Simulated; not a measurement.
# Mo2B4, PBEsol: a self-consistent calculation at fixed positions

Program: an electronic-structure code (development build), plane waves with its own PAW datasets. The cell is strained, with displaced atoms. It was generated, and needn't be a real material.

## Input

Lengths are in Å, energies in eV and positions fractional. Keys for the starting density, mixing and convergence are left out.

```yaml
crystal:
  lattice:
    - [3.303458, 0.06927, -3.095191]
    - [-1.625875, 2.569695, -0.033445]
    - [3.271953, -0.027753, 3.064324]
  atoms:
    - { symbol: Mo, position: [0.034791, 0.106039, 0.023214], spin: 2, spin_axis: [0.78406, -0.41406, 0.46239] }
    - { symbol: Mo, position: [0.51173, 0.046339, 0.489757], spin: 2, spin_axis: [-0.63912, 0.75333, -0.15498] }
    - { symbol: B, position: [0.440659, 0.630902, 0.934026] }
    - { symbol: B, position: [0.909463, 0.616958, 0.409823] }
    - { symbol: B, position: [0.12708, 0.333351, 0.602821] }
    - { symbol: B, position: [0.589773, 0.316907, 0.045967] }
kpoints:
  mp_grid: { grid: [4, 7, 5], shift: [0.0, 0.5, 0.5] }
magnetization:
  noncollinear: true
  spin_orbit: false
scf:
  occupations: { method: fermi_dirac }
hamiltonian:
  pseudopotentials: { kind: paw }
  xc: pbesol
basis:
  ecutwfc: 420
```

## Result

- Free energy: -10405.6494 eV per cell, -1734.2749 eV per atom (its zero depends on the PAW datasets)
- Energy extrapolated to zero smearing: -10405.6043 eV per cell
- Valence electrons: 40
- k-points at the start of the run: 71
- Spin: spinor wavefunctions, with every site's spin moment under 0.01 μB

Electrons near each atom are the smooth valence density's integral over a sphere (radii in Å: Mo 1.40, B 1.15). The spheres may overlap, only waves up to 11 Å⁻¹ are summed, and the values aren't ionic charges.

| Atom | Electrons |
|---|---|
| Mo 1 | 13.30 |
| Mo 2 | 13.26 |
| B 3 | 3.76 |
| B 4 | 3.41 |
| B 5 | 3.31 |
| B 6 | 3.53 |

Long-wave Fourier components of the smooth valence density, as the integral over the cell of the density times exp(-iG·r), in electrons:

| h k l | d, Å | Re | Im |
|---|---|---|---|
| 1 0 0 | 4.186 | -0.73 | -1.48 |
| 0 0 1 | 4.083 | 0.42 | -1.74 |
| 1 0 -1 | 3.079 | 10.1 | -0.99 |
| 1 0 1 | 2.789 | 11.4 | -2.52 |
| 1 -1 1 | 2.756 | 11.6 | 4.76 |
| 0 1 -1 | 2.745 | -0.93 | -1.09 |
| 1 -1 0 | 2.694 | -0.21 | 1.44 |
| 0 1 0 | 2.579 | 8.67 | -6.40 |
| 2 0 0 | 2.093 | 9.92 | -2.85 |
| 0 1 -2 | 2.062 | 9.11 | -3.35 |
| 2 -1 0 | 2.044 | 9.83 | 1.20 |
| 0 0 2 | 2.041 | 10.0 | -0.58 |
| 2 -1 1 | 2.022 | -0.20 | -0.27 |
| 1 -1 2 | 2.018 | 0.61 | -1.14 |

This state isn't known to be the ground state.
